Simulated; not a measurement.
# Ir4Lu4Ge4, PBE: a self-consistent calculation at fixed positions

Program: an electronic-structure code (development build), plane waves with its own PAW datasets. The cell is strained, with displaced atoms. It was generated, and needn't be a real material.

## Input

Lengths are in Å, energies in eV and positions fractional. Keys for the starting density, mixing and convergence are left out.

```yaml
crystal:
  lattice:
    - [6.557035, -0.101745, 0.024082]
    - [-0.063985, 4.102883, -0.014357]
    - [0.027193, -0.025779, 7.579845]
  atoms:
    - { symbol: Ir, position: [0.349545, 0.27582, 0.442459] }
    - { symbol: Ir, position: [0.164116, 0.763947, 0.956147] }
    - { symbol: Ir, position: [0.844057, 0.284245, 0.066617] }
    - { symbol: Ir, position: [0.683881, 0.73794, 0.570985] }
    - { symbol: Lu, position: [0.990761, 0.225997, 0.689659] }
    - { symbol: Lu, position: [0.507426, 0.769391, 0.176982] }
    - { symbol: Lu, position: [0.48272, 0.240616, 0.804514] }
    - { symbol: Lu, position: [0.025171, 0.740723, 0.307014] }
    - { symbol: Ge, position: [0.205913, 0.26416, 0.11739] }
    - { symbol: Ge, position: [0.276425, 0.742276, 0.621426] }
    - { symbol: Ge, position: [0.7008, 0.241223, 0.382644] }
    - { symbol: Ge, position: [0.776898, 0.751871, 0.896029] }
kpoints:
  mp_grid: { grid: [3, 5, 3], shift: [0.5, 0.5, 0.0] }
magnetization:
  spin_polarized: false
scf:
  occupations: { method: fermi_dirac }
  lower_state_search: "off"
hamiltonian:
  pseudopotentials: { kind: paw }
  xc: pbe
basis:
  ecutwfc: 420
```

## Result

- Free energy: -123860.3866 eV per cell, -10321.6989 eV per atom (its zero depends on the PAW datasets)
- Energy extrapolated to zero smearing: -123860.3191 eV per cell
- Valence electrons: 224
- k-points at the start of the run: 23
- Spin: not polarised

Electrons near each atom are the smooth valence density's integral over a sphere (radii in Å: Ir 1.40, Lu 1.40, Ge 1.40). The spheres may overlap, only waves up to 11 Å⁻¹ are summed, and the values aren't ionic charges.

| Atom | Electrons |
|---|---|
| Ir 1 | 16.25 |
| Ir 2 | 16.27 |
| Ir 3 | 16.27 |
| Ir 4 | 16.15 |
| Lu 5 | 23.03 |
| Lu 6 | 23.08 |
| Lu 7 | 23.02 |
| Lu 8 | 23.10 |
| Ge 9 | 13.70 |
| Ge 10 | 13.43 |
| Ge 11 | 13.55 |
| Ge 12 | 13.53 |

Long-wave Fourier components of the smooth valence density, as its integral over the cell times exp(-iG·r), in electrons:

| h k l | d, Å | Re | Im |
|---|---|---|---|
| 0 0 1 | 7.580 | 2.86 | -0.61 |
| 1 0 0 | 6.554 | 0.72 | -2.62 |
| 1 0 1 | 4.975 | 0.99 | -1.98 |
| 1 0 -1 | 4.941 | 4.69 | 0.93 |
| 0 1 0 | 4.101 | 0.05 | 0.58 |
| 0 0 2 | 3.790 | -15.1 | -8.22 |
| 0 1 -1 | 3.617 | -23.4 | -0.13 |
| 0 1 1 | 3.597 | 26.1 | 8.36 |
| 1 -1 0 | 3.526 | -1.92 | -1.83 |
| 1 1 0 | 3.429 | -0.87 | 2.20 |
| 1 0 2 | 3.291 | -9.51 | -0.39 |
| 2 0 0 | 3.277 | 14.6 | -3.07 |
| 1 0 -2 | 3.271 | 9.40 | 4.95 |
| 1 -1 1 | 3.209 | -5.59 | 11.3 |

This state isn't known to be the ground state.
